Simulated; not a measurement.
# Br7Re2, PBE +U: a self-consistent calculation at fixed positions

Program: an electronic-structure code (development build), plane waves with its own PAW datasets. The cell is a crystal's, with a point defect. It was generated, and needn't be a real material.

## Input

Lengths are in Å, energies in eV and positions fractional. Keys for the starting density, mixing and convergence are left out.

```yaml
crystal:
  lattice:
    - [-4.473087, 4.536754, 3.967588]
    - [4.499382, -4.312706, 3.748287]
    - [4.400185, 4.239804, -3.719127]
  atoms:
    - { symbol: Br, position: [0.804671, 0.748843, 0.441157], spin: 0.0 }
    - { symbol: Br, position: [0.743725, 0.799961, 0.952265], spin: 0.0 }
    - { symbol: Br, position: [0.816346, 0.376708, 0.060122], spin: 0.0 }
    - { symbol: Br, position: [0.632248, 0.192168, 0.441774], spin: 0.0 }
    - { symbol: Br, position: [0.192415, 0.62152, 0.943665], spin: 0.0 }
    - { symbol: Br, position: [0.241016, 0.189687, 0.058637], spin: 0.0 }
    - { symbol: Br, position: [0.20206, 0.251874, 0.570212], spin: 0.0 }
    - { symbol: Re, position: [0.116798, 0.872785, 0.244633], spin: 2.0 }
    - { symbol: Re, position: [0.877945, 0.122689, 0.744982], spin: 2.0 }
kpoints:
  mp_grid: { grid: [3, 3, 3], shift: [0.5, 0.5, 0.5] }
magnetization:
  spin_polarized: true
scf:
  occupations: { method: fermi_dirac, width: 0.0177 }
  lower_state_search: "off"
hamiltonian:
  pseudopotentials: { kind: paw }
  xc: pbe
  hubbard: { projectors: atomic, sites: [{ species: Re, l: d, u_eff: 3.56 }] }
total_charge: 1
basis:
  ecutwfc: 420
```

## Result

- Free energy: -41213.2174 eV per cell, -4579.2464 eV per atom (its zero depends on the PAW datasets)
- Energy extrapolated to zero smearing: -41213.2148 eV per cell
- Valence electrons: 78
- k-points at the start of the run: 14
- Spin: collinear
- Total spin moment of the cell: about 6.0 μB

Electrons near each atom are the smooth valence density's integral over a sphere (radii in Å: Br 1.40, Re 1.40). The spheres may overlap, only waves up to 11 Å⁻¹ are summed, and the values aren't ionic charges. The spin moments are the program's own, from other spheres that don't overlap.

| Atom | Electrons | Spin moment, μB |
|---|---|---|
| Br 1 | 5.91 | -0.17 |
| Br 2 | 5.90 | -0.19 |
| Br 3 | 5.90 | -0.23 |
| Br 4 | 5.90 | -0.14 |
| Br 5 | 5.89 | -0.23 |
| Br 6 | 5.92 | -0.17 |
| Br 7 | 5.90 | -0.18 |
| Re 8 | 12.84 | 3.04 |
| Re 9 | 12.86 | 2.91 |

Long-wave Fourier components of the smooth valence density, as its integral over the cell times exp(-iG·r), in electrons:

| h k l | d, Å | Re | Im |
|---|---|---|---|
| 1 -1 0 | 6.297 | 6.69 | -1.76 |
| 0 0 1 | 6.193 | 5.59 | -2.12 |
| 1 0 0 | 5.960 | 22.2 | 4.24 |
| 0 1 0 | 5.847 | 15.0 | -4.84 |
| 1 0 -1 | 5.804 | 15.3 | -5.20 |
| 0 1 -1 | 5.629 | -19.0 | 6.01 |
| 1 -1 -1 | 4.449 | 21.7 | -0.15 |
| 1 -1 1 | 4.382 | -28.8 | 3.06 |
| 1 1 -1 | 3.853 | 1.71 | -3.50 |
| 2 -1 0 | 3.592 | -6.76 | -2.21 |
| 2 -1 -1 | 3.575 | 8.16 | 2.41 |
| 1 0 1 | 3.563 | -6.24 | -2.57 |
| 0 1 1 | 3.555 | 7.19 | 3.27 |
| 1 -2 0 | 3.518 | -3.70 | -3.79 |

This state isn't known to be the ground state.
